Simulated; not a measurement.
# Co2Ti2S2O5, a composed functional: a self-consistent calculation at fixed positions

Program: an electronic-structure code (development build), plane waves with its own PAW datasets. The cell is disordered. It was generated, and needn't be a real material.

## Input

Lengths are in Å, energies in eV and positions fractional. Keys for the starting density, mixing and convergence are left out.

```yaml
crystal:
  lattice:
    - [5.12185, 0.320774, 0.676348]
    - [0.028668, 4.725237, -0.661899]
    - [-0.347594, 0.077766, 5.510309]
  atoms:
    - { symbol: Co, position: [0.269919, 0.434449, 0.887692] }
    - { symbol: Co, position: [0.75634, 0.57885, 0.602039] }
    - { symbol: Ti, position: [0.64942, 0.706632, 0.14106] }
    - { symbol: Ti, position: [0.130981, 0.024819, 0.176913] }
    - { symbol: S, position: [0.445947, 0.951739, 0.778757] }
    - { symbol: S, position: [0.830009, 0.210907, 0.855963] }
    - { symbol: O, position: [0.130998, 0.062305, 0.60562] }
    - { symbol: O, position: [0.522536, 0.221098, 0.532632] }
    - { symbol: O, position: [0.810852, 0.998946, 0.50364] }
    - { symbol: O, position: [0.697852, 0.234839, 0.243216] }
    - { symbol: O, position: [0.060897, 0.791446, 0.7806] }
kpoints:
  mp_grid: { grid: [4, 4, 4], shift: [0.5, 0.0, 0.5] }
magnetization:
  spin_polarized: false
scf:
  occupations: { method: fermi_dirac }
  lower_state_search: "off"
hamiltonian:
  pseudopotentials: { kind: paw }
  xc: { exchange: { slater: 0.24, rpbe: 0.76 }, correlation: vwn5 }
basis:
  ecutwfc: 420
```

## Result

- Free energy: -19951.4813 eV per cell, -1813.7710 eV per atom (its zero depends on the PAW datasets)
- Energy extrapolated to zero smearing: -19951.2756 eV per cell
- Valence electrons: 100
- k-points at the start of the run: 32
- Spin: not polarised

Electrons near each atom are the smooth valence density's integral over a sphere (radii in Å: Co 1.39, Ti 1.40, S 1.32, O 0.95). The spheres may overlap, only waves up to 11 Å⁻¹ are summed, and the values aren't ionic charges.

| Atom | Electrons |
|---|---|
| Co 1 | 16.44 |
| Co 2 | 16.54 |
| Ti 3 | 10.61 |
| Ti 4 | 10.66 |
| S 5 | 5.56 |
| S 6 | 5.49 |
| O 7 | 5.58 |
| O 8 | 5.53 |
| O 9 | 5.58 |
| O 10 | 5.52 |
| O 11 | 5.58 |

Long-wave Fourier components of the smooth valence density, as its integral over the cell times exp(-iG·r), in electrons:

| h k l | d, Å | Re | Im |
|---|---|---|---|
| 0 0 1 | 5.463 | 0.16 | 15.0 |
| 1 0 0 | 5.155 | 1.08 | 8.09 |
| 0 1 0 | 4.726 | -2.00 | -1.40 |
| 1 0 1 | 3.900 | 6.71 | -18.0 |
| 0 1 -1 | 3.826 | -4.55 | 13.5 |
| 1 0 -1 | 3.615 | -8.25 | -23.8 |
| 1 1 0 | 3.590 | -0.22 | -4.12 |
| 1 -1 0 | 3.386 | 20.4 | -8.41 |
| 0 1 1 | 3.366 | -6.70 | -13.2 |
| 1 -1 1 | 3.081 | 3.43 | 17.8 |
| 1 1 -1 | 3.064 | 9.91 | 13.6 |
| 1 1 1 | 2.940 | -8.43 | -0.44 |
| 0 0 2 | 2.731 | -1.40 | -13.4 |
| 1 -1 -1 | 2.711 | 0.20 | 17.7 |

This state isn't known to be the ground state.
